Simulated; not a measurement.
# B2Be4O6F2, r2SCAN: a self-consistent calculation at fixed positions

Program: an electronic-structure code (development build), plane waves with its own PAW datasets. The cell is strained, with displaced atoms. It was generated, and needn't be a real material.

## Input

Lengths are in Å, energies in eV and positions fractional. Keys for the starting density, mixing and convergence are left out.

```yaml
crystal:
  lattice:
    - [4.461036, 0.003525, -0.000185]
    - [-2.227465, 3.903156, -0.017681]
    - [-2.229847, 1.261447, 8.436226]
  atoms:
    - { symbol: B, position: [0.722526, 0.249855, 0.255277] }
    - { symbol: B, position: [0.219694, 0.728217, 0.763288] }
    - { symbol: Be, position: [0.438122, 0.573851, 0.314059] }
    - { symbol: Be, position: [0.090751, 0.977433, 0.196666] }
    - { symbol: Be, position: [0.558776, 0.419347, 0.675596] }
    - { symbol: Be, position: [0.955312, 0.071398, 0.784514] }
    - { symbol: O, position: [0.102762, 0.224654, 0.245466] }
    - { symbol: O, position: [0.715072, 0.580871, 0.242767] }
    - { symbol: O, position: [0.432784, 0.938545, 0.250397] }
    - { symbol: O, position: [0.93267, 0.735226, 0.745473] }
    - { symbol: O, position: [0.200021, 0.413974, 0.735937] }
    - { symbol: O, position: [0.544372, 0.047737, 0.756072] }
    - { symbol: F, position: [0.501785, 0.528364, 0.499006] }
    - { symbol: F, position: [0.980656, 0.977546, 0.00015] }
kpoints:
  mp_grid: { grid: [5, 5, 2], shift: [0.0, 0.0, 0.5] }
magnetization:
  spin_polarized: false
scf:
  occupations: { method: fermi_dirac }
  lower_state_search: "off"
hamiltonian:
  pseudopotentials: { kind: paw }
  xc: r2scan
basis:
  ecutwfc: 500
```

## Result

- Free energy: -5732.8705 eV per cell, -409.4908 eV per atom (its zero depends on the PAW datasets)
- Energy extrapolated to zero smearing: -5732.8705 eV per cell
- Valence electrons: 64
- k-points at the start of the run: 25
- Spin: not polarised

Electrons near each atom are the smooth valence density's integral over a sphere (radii in Å: B 1.15, Be 1.31, O 0.95, F 0.96). The spheres may overlap, only waves up to 11 Å⁻¹ are summed, and the values aren't ionic charges.

| Atom | Electrons |
|---|---|
| B 1 | 3.98 |
| B 2 | 5.25 |
| Be 3 | 5.26 |
| Be 4 | 6.10 |
| Be 5 | 4.52 |
| Be 6 | 4.82 |
| O 7 | 5.98 |
| O 8 | 5.93 |
| O 9 | 6.05 |
| O 10 | 6.14 |
| O 11 | 6.03 |
| O 12 | 5.94 |
| F 13 | 6.87 |
| F 14 | 6.78 |

Long-wave Fourier components of the smooth valence density, as the integral over the cell of the density times exp(-iG·r), in electrons:

| h k l | d, Å | Re | Im |
|---|---|---|---|
| 0 0 1 | 8.442 | -0.27 | -0.07 |
| 0 0 2 | 4.221 | -25.1 | -1.41 |
| 0 1 0 | 3.865 | 1.15 | 1.94 |
| 1 0 0 | 3.829 | -0.33 | -1.04 |
| 1 -1 -1 | 3.824 | 0.48 | 3.03 |
| 0 1 1 | 3.722 | 9.82 | -1.33 |
| 1 0 -1 | 3.711 | 9.73 | -2.63 |
| 1 -1 0 | 3.707 | 11.0 | 0.13 |
| 0 1 -1 | 3.337 | 15.8 | 1.05 |
| 1 0 1 | 3.299 | 14.6 | 4.41 |
| 1 -1 -2 | 3.296 | 13.5 | 2.92 |
| 1 0 -2 | 3.085 | 0.51 | 3.38 |
| 1 -1 1 | 3.082 | -0.55 | -5.46 |
| 0 1 2 | 3.079 | -1.53 | 2.89 |

This state isn't known to be the ground state.
